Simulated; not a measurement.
# CrO2Os, PBE: a self-consistent calculation at fixed positions

Program: an electronic-structure code (development build), plane waves with its own PAW datasets. The cell is a known structure type with other elements put in, then strained and with its atoms displaced. It was generated, and needn't be a real material.

## Input

Lengths are in Å, energies in eV and positions fractional. Keys for the starting density, mixing and convergence are left out.

```yaml
crystal:
  lattice:
    - [2.828911, -0.019734, -0.015403]
    - [-1.431546, 2.469054, 0.014402]
    - [-0.020444, -1.623461, 5.91579]
  atoms:
    - { symbol: Cr, position: [0.531214, 0.026703, 0.501324] }
    - { symbol: O, position: [0.109356, 0.222802, 0.343153] }
    - { symbol: O, position: [0.873999, 0.768693, 0.657463] }
    - { symbol: Os, position: [0.013346, 0.008819, 0.994211] }
kpoints:
  mp_grid: { grid: [7, 7, 3], shift: [0.5, 0.5, 0.0] }
magnetization:
  spin_polarized: false
scf:
  occupations: { method: fermi_dirac }
  lower_state_search: "off"
hamiltonian:
  pseudopotentials: { kind: paw }
  xc: pbe
basis:
  ecutwfc: 420
```

## Result

- Free energy: -15895.1036 eV per cell, -3973.7759 eV per atom (its zero depends on the PAW datasets)
- Energy extrapolated to zero smearing: -15895.0079 eV per cell
- Valence electrons: 42
- k-points at the start of the run: 74
- Spin: not polarised

Electrons near each atom are the smooth valence density's integral over a sphere (radii in Å: Cr 1.40, O 0.95, Os 1.40). The spheres may overlap, only waves up to 11 Å⁻¹ are summed, and the values aren't ionic charges.

| Atom | Electrons |
|---|---|
| Cr 1 | 15.30 |
| O 2 | 5.87 |
| O 3 | 5.90 |
| Os 4 | 14.87 |

Long-wave Fourier components of the smooth valence density, as its integral over the cell times exp(-iG·r), in electrons:

| h k l | d, Å | Re | Im |
|---|---|---|---|
| 0 0 1 | 5.920 | -4.78 | 0.60 |
| 0 0 2 | 2.960 | 14.8 | 0.52 |
| 1 -1 0 | 2.447 | 4.74 | 0.18 |
| 0 1 -1 | 2.434 | 4.58 | 0.82 |
| 1 0 0 | 2.413 | 4.50 | 1.29 |
| 0 1 0 | 2.373 | 15.4 | -1.65 |
| 1 -1 1 | 2.369 | 15.2 | -0.21 |
| 1 0 -1 | 2.354 | 15.3 | -2.20 |
| 1 -1 -1 | 2.167 | 6.63 | -0.71 |
| 0 1 -2 | 2.146 | 6.36 | -2.04 |
| 1 0 1 | 2.131 | 6.26 | -2.05 |
| 0 1 1 | 2.027 | -6.96 | 0.95 |
| 1 0 -2 | 2.016 | -7.02 | 0.06 |
| 1 -1 2 | 2.015 | -6.92 | 0.42 |

This state isn't known to be the ground state.
